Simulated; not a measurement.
# Al4La2, r2SCAN: a self-consistent calculation at fixed positions

Program: an electronic-structure code (development build), plane waves with its own PAW datasets. The cell is a known structure type with other elements put in, at an estimated volume. It was generated, and needn't be a real material.

## Input

Lengths are in Å, energies in eV and positions fractional. Keys for the starting density, mixing and convergence are left out.

```yaml
crystal:
  lattice:
    - [0.0, 4.036421, 4.036421]
    - [4.036421, 0.0, 4.036421]
    - [4.036421, 4.036421, 0.0]
  atoms:
    - { symbol: Al, position: [0.625, 0.625, 0.625] }
    - { symbol: Al, position: [0.125, 0.625, 0.625] }
    - { symbol: Al, position: [0.625, 0.625, 0.125] }
    - { symbol: Al, position: [0.625, 0.125, 0.625] }
    - { symbol: La, position: [0.0, 0.0, 0.0] }
    - { symbol: La, position: [0.25, 0.25, 0.25] }
kpoints:
  mp_grid: { grid: [4, 4, 4], shift: [0.0, 0.0, 0.0] }
magnetization:
  spin_polarized: false
scf:
  occupations: { method: fermi_dirac }
  lower_state_search: "off"
hamiltonian:
  pseudopotentials: { kind: paw }
  xc: r2scan
basis:
  ecutwfc: 500
```

## Result

- Free energy: -14694.3044 eV per cell, -2449.0507 eV per atom (its zero depends on the PAW datasets)
- Energy extrapolated to zero smearing: -14694.2430 eV per cell
- Valence electrons: 34
- k-points at the start of the run: 8
- Spin: not polarised

Electrons near each atom are the smooth valence density's integral over a sphere (radii in Å: Al 1.40, La 1.40). The spheres may overlap, only waves up to 11 Å⁻¹ are summed, and the values aren't ionic charges.

| Atom | Electrons |
|---|---|
| Al 1 | 2.08 |
| Al 2 | 2.08 |
| Al 3 | 2.08 |
| Al 4 | 2.08 |
| La 5 | 8.30 |
| La 6 | 8.30 |

Long-wave Fourier components of the smooth valence density, as its integral over the cell times exp(-iG·r), in electrons:

| h k l | d, Å | Re | Im |
|---|---|---|---|
| 0 0 1 | 4.661 | 4.70 | -4.70 |
| 0 1 0 | 4.661 | 4.70 | -4.70 |
| 1 0 0 | 4.661 | 4.70 | -4.70 |
| 1 1 1 | 4.661 | 4.70 | 4.70 |
| 0 1 -1 | 2.854 | 7.12 | 0.00 |
| 1 0 -1 | 2.854 | 7.12 | 0.00 |
| 1 1 2 | 2.854 | 7.12 | 0.00 |
| 1 2 1 | 2.854 | 7.12 | 0.00 |
| 1 -1 0 | 2.854 | 7.12 | 0.00 |
| 2 1 1 | 2.854 | 7.12 | 0.00 |
| 0 1 2 | 2.434 | 2.70 | 2.70 |
| 0 2 1 | 2.434 | 2.70 | 2.70 |
| 1 0 2 | 2.434 | 2.70 | 2.70 |
| 1 1 -1 | 2.434 | 2.70 | -2.70 |

This state isn't known to be the ground state.
